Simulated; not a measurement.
# Zn6Gd2Ge3, PBEsol: a self-consistent calculation at fixed positions

Program: an electronic-structure code (development build), plane waves with its own PAW datasets. The cell is a known structure type with other elements put in, then strained and with its atoms displaced. It was generated, and needn't be a real material.

## Input

Lengths are in Å, energies in eV and positions fractional. Keys for the starting density, mixing and convergence are left out.

```yaml
crystal:
  lattice:
    - [7.706374, 0.032025, 0.024765]
    - [-3.825453, 6.64245, -0.053525]
    - [0.013183, -0.025289, 4.035111]
  atoms:
    - { symbol: Zn, position: [0.201229, 0.934967, 0.063607] }
    - { symbol: Zn, position: [0.802889, 0.827739, 0.983451] }
    - { symbol: Zn, position: [0.001905, 0.234299, 0.966119] }
    - { symbol: Gd, position: [0.343446, 0.684924, 0.043288] }
    - { symbol: Gd, position: [0.652829, 0.329282, 0.954321] }
    - { symbol: Ge, position: [0.347829, 0.9585, 0.432064] }
    - { symbol: Ge, position: [0.576767, 0.590721, 0.420869] }
    - { symbol: Ge, position: [0.980462, 0.346555, 0.505726] }
    - { symbol: Zn, position: [0.721047, 0.011, 0.486968] }
    - { symbol: Zn, position: [0.254497, 0.262237, 0.446568] }
    - { symbol: Zn, position: [0.038044, 0.733845, 0.464395] }
kpoints:
  mp_grid: { grid: [3, 3, 5], shift: [0.0, 0.5, 0.0] }
magnetization:
  spin_polarized: false
scf:
  occupations: { method: fermi_dirac, width: 0.146 }
  lower_state_search: "off"
hamiltonian:
  pseudopotentials: { kind: paw }
  xc: pbesol
basis:
  ecutwfc: 420
```

## Result

- Free energy: -50886.9048 eV per cell, -4626.0823 eV per atom (its zero depends on the PAW datasets)
- Energy extrapolated to zero smearing: -50885.5525 eV per cell
- Valence electrons: 150
- k-points at the start of the run: 23
- Spin: not polarised

Electrons near each atom are the smooth valence density's integral over a sphere (radii in Å: Zn 1.40, Gd 1.40, Ge 1.40). The spheres may overlap, only waves up to 11 Å⁻¹ are summed, and the values aren't ionic charges.

| Atom | Electrons |
|---|---|
| Zn 1 | 12.38 |
| Zn 2 | 11.25 |
| Zn 3 | 11.72 |
| Gd 4 | 16.07 |
| Gd 5 | 15.81 |
| Ge 6 | 14.05 |
| Ge 7 | 13.02 |
| Ge 8 | 13.45 |
| Zn 9 | 11.29 |
| Zn 10 | 11.26 |
| Zn 11 | 11.61 |

Long-wave Fourier components of the smooth valence density, as its integral over the cell times exp(-iG·r), in electrons:

| h k l | d, Å | Re | Im |
|---|---|---|---|
| 1 0 0 | 6.694 | 2.48 | -6.19 |
| 0 1 0 | 6.658 | 5.85 | 2.73 |
| 1 -1 0 | 6.646 | -5.65 | 4.14 |
| 0 0 1 | 4.035 | -6.51 | -16.3 |
| 1 1 0 | 3.860 | 12.9 | -20.4 |
| 2 -1 0 | 3.853 | -14.3 | 19.6 |
| 1 -2 0 | 3.832 | -17.2 | -10.8 |
| 0 1 -1 | 3.470 | -11.6 | 8.01 |
| 1 -1 1 | 3.467 | -3.93 | -4.25 |
| 1 0 -1 | 3.457 | 11.8 | -2.38 |
| 1 0 1 | 3.455 | -15.5 | 10.9 |
| 0 1 1 | 3.432 | 11.4 | 1.07 |
| 1 -1 -1 | 3.431 | 3.28 | 0.25 |
| 2 0 0 | 3.347 | -10.7 | -2.99 |

This state isn't known to be the ground state.
